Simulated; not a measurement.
# RuC2Ag2, a composed functional: a self-consistent calculation at fixed positions

Program: an electronic-structure code (development build), plane waves with its own PAW datasets. The cell is a known structure type with other elements put in, then strained and with its atoms displaced. It was generated, and needn't be a real material.

## Input

Lengths are in Å, energies in eV and positions fractional. Keys for the starting density, mixing and convergence are left out.

```yaml
crystal:
  lattice:
    - [0.007144, 3.051945, -0.020354]
    - [4.546624, 0.010818, -0.029072]
    - [2.308468, 1.564869, -5.0352]
  atoms:
    - { symbol: Ru, position: [0.974613, 0.98588, 0.035732] }
    - { symbol: C, position: [0.352338, 0.888164, 0.331966] }
    - { symbol: C, position: [0.652107, 0.183155, 0.728547] }
    - { symbol: Ag, position: [0.396963, 0.399844, 0.247254] }
    - { symbol: Ag, position: [0.626185, 0.686728, 0.714268] }
kpoints:
  mp_grid: { grid: [4, 3, 2], shift: [0, 0, 0] }
magnetization:
  spin_polarized: false
scf:
  occupations: { method: fermi_dirac, width: 0.058 }
hamiltonian:
  pseudopotentials: { kind: paw }
  xc: { preset: r2scan0, exx: 0.178 }
basis:
  ecutwfc: 500
```

## Result

The hybrid ran on the mesh above. Its free energy and density were then corrected to a 6×5×4 mesh, by adding the change that an r2SCAN run showed between the two meshes.

- Free energy: -21591.7894 eV per cell, -4318.3579 eV per atom (its zero depends on the PAW datasets)
- Valence electrons: 62
- k-points at the start of the run: 14
- Spin: not polarised

Electrons near each atom are the smooth valence density's integral over a sphere (radii in Å: Ru 1.40, C 1.06, Ag 1.40). The spheres may overlap, only waves up to 11 Å⁻¹ are summed, and the values aren't ionic charges.

| Atom | Electrons |
|---|---|
| Ru 1 | 15.26 |
| C 2 | 3.56 |
| C 3 | 3.46 |
| Ag 4 | 18.14 |
| Ag 5 | 18.13 |

Long-wave Fourier components of the smooth valence density, as its integral over the cell times exp(-iG·r), in electrons:

| h k l | d, Å | Re | Im |
|---|---|---|---|
| 0 0 1 | 5.010 | 7.42 | -2.93 |
| 0 1 1 | 4.160 | -6.39 | 0.28 |
| 0 1 0 | 4.120 | -2.63 | 5.30 |
| 1 0 1 | 2.930 | -7.39 | -0.74 |
| 1 0 0 | 2.909 | -11.8 | 2.89 |
| 0 1 2 | 2.708 | 22.8 | -1.40 |
| 0 1 -1 | 2.675 | 22.3 | -4.67 |
| 1 1 1 | 2.539 | 26.2 | -3.14 |
| 1 -1 0 | 2.528 | 25.6 | 4.11 |
| 0 0 2 | 2.505 | -16.0 | -7.57 |
| 1 1 2 | 2.282 | 4.72 | -1.68 |
| 0 2 1 | 2.273 | 27.1 | -10.2 |
| 1 0 2 | 2.268 | 26.0 | -0.17 |
| 1 -1 1 | 2.261 | 2.55 | -2.69 |

This state isn't known to be the ground state.
